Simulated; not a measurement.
# Na2Yb2Se4, PBE: a self-consistent calculation at fixed positions

Program: an electronic-structure code (development build), plane waves with its own PAW datasets. The cell is disordered. It was generated, and needn't be a real material.

## Input

Lengths are in Å, energies in eV and positions fractional. Keys for the starting density, mixing and convergence are left out.

```yaml
crystal:
  lattice:
    - [6.715703, -0.892702, 0.79914]
    - [-0.565879, 6.528835, 0.091864]
    - [0.044422, 0.980282, 5.032372]
  atoms:
    - { symbol: Na, position: [0.883779, 0.501156, 0.705779] }
    - { symbol: Na, position: [0.501767, 0.753073, 0.715846] }
    - { symbol: Yb, position: [0.176706, 0.855458, 0.176792] }
    - { symbol: Yb, position: [0.543098, 0.430176, 0.296251] }
    - { symbol: Se, position: [0.137573, 0.393941, 0.102535] }
    - { symbol: Se, position: [0.145358, 0.183255, 0.672841] }
    - { symbol: Se, position: [0.624843, 0.087514, 0.007067] }
    - { symbol: Se, position: [0.855029, 0.067028, 0.390732] }
kpoints:
  mp_grid: { grid: [3, 3, 4], shift: [0.0, 0.5, 0.5] }
magnetization:
  spin_polarized: false
scf:
  occupations: { method: fermi_dirac, width: 0.0207 }
  lower_state_search: "off"
hamiltonian:
  pseudopotentials: { kind: paw }
  xc: pbe
basis:
  ecutwfc: 420
```

## Result

- Free energy: -52443.1647 eV per cell, -6555.3956 eV per atom (its zero depends on the PAW datasets)
- Energy extrapolated to zero smearing: -52443.1608 eV per cell
- Valence electrons: 130
- k-points at the start of the run: 18
- Spin: not polarised

Electrons near each atom are the smooth valence density's integral over a sphere (radii in Å: Na 1.40, Yb 1.40, Se 1.40). The spheres may overlap, only waves up to 11 Å⁻¹ are summed, and the values aren't ionic charges.

| Atom | Electrons |
|---|---|
| Na 1 | 8.31 |
| Na 2 | 8.32 |
| Yb 3 | 21.97 |
| Yb 4 | 21.98 |
| Se 5 | 14.97 |
| Se 6 | 14.95 |
| Se 7 | 14.97 |
| Se 8 | 14.95 |

Long-wave Fourier components of the smooth valence density, as its integral over the cell times exp(-iG·r), in electrons:

| h k l | d, Å | Re | Im |
|---|---|---|---|
| 1 0 0 | 6.590 | 3.67 | -8.97 |
| 0 1 0 | 6.229 | 5.97 | -19.8 |
| 1 -1 0 | 5.191 | 3.51 | 4.58 |
| 0 0 1 | 4.964 | 7.24 | -27.9 |
| 0 1 1 | 4.410 | 4.14 | 5.95 |
| 1 0 1 | 4.282 | -8.58 | -6.92 |
| 1 1 0 | 4.066 | 21.1 | -2.96 |
| 1 -1 -1 | 3.731 | -10.2 | -0.18 |
| 1 0 -1 | 3.709 | 2.32 | -17.1 |
| 1 1 1 | 3.603 | 12.7 | -28.3 |
| 0 1 -1 | 3.507 | 3.07 | 1.94 |
| 1 -1 1 | 3.460 | -41.1 | -3.77 |
| 2 0 0 | 3.295 | 4.40 | -39.0 |
| 2 -1 0 | 3.253 | -11.3 | 0.20 |

This state isn't known to be the ground state.
